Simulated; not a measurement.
# Pb4I2F2C2Cl2O4, r2SCAN: a self-consistent calculation at fixed positions

Program: an electronic-structure code (development build), plane waves with its own PAW datasets. The cell is a stack of two films. It was generated, and needn't be a real material.

## Input

Lengths are in Å, energies in eV and positions fractional. Keys for the starting density, mixing and convergence are left out.

```yaml
crystal:
  lattice:
    - [4.266797, 0.14377, 0.148995]
    - [-0.01766, -10.060515, 0.1397]
    - [0.306033, -0.116195, 8.264658]
  atoms:
    - { symbol: Pb, position: [0.031629, 0.441133, 0.187444] }
    - { symbol: Pb, position: [0.541364, 0.07096, 0.282967] }
    - { symbol: I, position: [0.003978, 0.830515, 0.438442] }
    - { symbol: I, position: [0.494674, 0.665117, 0.025142] }
    - { symbol: F, position: [0.995961, 0.202217, 0.350983] }
    - { symbol: F, position: [0.513474, 0.289611, 0.113966] }
    - { symbol: C, position: [0.560586, 0.668888, 0.695662] }
    - { symbol: C, position: [0.345382, 0.671008, 0.808616] }
    - { symbol: Cl, position: [0.240695, 0.040727, 0.651691] }
    - { symbol: Cl, position: [0.69709, 0.309814, 0.841857] }
    - { symbol: O, position: [0.715096, 0.768118, 0.682138] }
    - { symbol: O, position: [0.631733, 0.543874, 0.620072] }
    - { symbol: O, position: [0.179611, 0.574558, 0.823238] }
    - { symbol: O, position: [0.284017, 0.793335, 0.884664] }
    - { symbol: Pb, position: [0.718491, 0.953258, 0.877603] }
    - { symbol: Pb, position: [0.152314, 0.382737, 0.620812] }
kpoints:
  mp_grid: { grid: [4, 2, 3], shift: [0.5, 0.0, 0.5] }
magnetization:
  spin_polarized: false
scf:
  occupations: { method: fermi_dirac }
  lower_state_search: "off"
hamiltonian:
  pseudopotentials: { kind: paw }
  xc: r2scan
basis:
  ecutwfc: 500
```

## Result

- Free energy: -69295.1737 eV per cell, -4330.9484 eV per atom (its zero depends on the PAW datasets)
- Energy extrapolated to zero smearing: -69295.1263 eV per cell
- Valence electrons: 150
- k-points at the start of the run: 12
- Spin: not polarised

Electrons near each atom are the smooth valence density's integral over a sphere (radii in Å: Pb 1.40, I 1.40, F 0.96, C 1.06, Cl 1.28, O 0.95). The spheres may overlap, only waves up to 11 Å⁻¹ are summed, and the values aren't ionic charges.

| Atom | Electrons |
|---|---|
| Pb 1 | 11.70 |
| Pb 2 | 11.71 |
| I 3 | 15.08 |
| I 4 | 15.50 |
| F 5 | 6.67 |
| F 6 | 6.67 |
| C 7 | 5.89 |
| C 8 | 6.28 |
| Cl 9 | 6.19 |
| Cl 10 | 6.20 |
| O 11 | 6.15 |
| O 12 | 5.71 |
| O 13 | 6.18 |
| O 14 | 5.92 |
| Pb 15 | 11.76 |
| Pb 16 | 11.74 |

Long-wave Fourier components of the smooth valence density, as the integral over the cell of the density times exp(-iG·r), in electrons:

| h k l | d, Å | Re | Im |
|---|---|---|---|
| 0 1 0 | 10.051 | -5.92 | 13.9 |
| 0 0 1 | 8.246 | 4.20 | 10.8 |
| 0 1 1 | 6.473 | -30.6 | -0.85 |
| 0 1 -1 | 6.282 | 9.08 | 13.9 |
| 0 2 0 | 5.025 | -5.23 | 7.16 |
| 0 2 1 | 4.351 | -5.80 | -10.1 |
| 1 0 0 | 4.258 | -5.11 | -0.27 |
| 0 2 -1 | 4.234 | 1.78 | -12.0 |
| 0 0 2 | 4.123 | -8.33 | 2.02 |
| 1 -1 0 | 3.974 | -1.91 | 19.7 |
| 1 0 1 | 3.900 | -27.7 | -3.19 |
| 1 1 0 | 3.870 | -4.04 | 4.68 |
| 0 1 2 | 3.856 | -13.5 | 49.3 |
| 0 1 -2 | 3.775 | 12.0 | -11.7 |

This state isn't known to be the ground state.
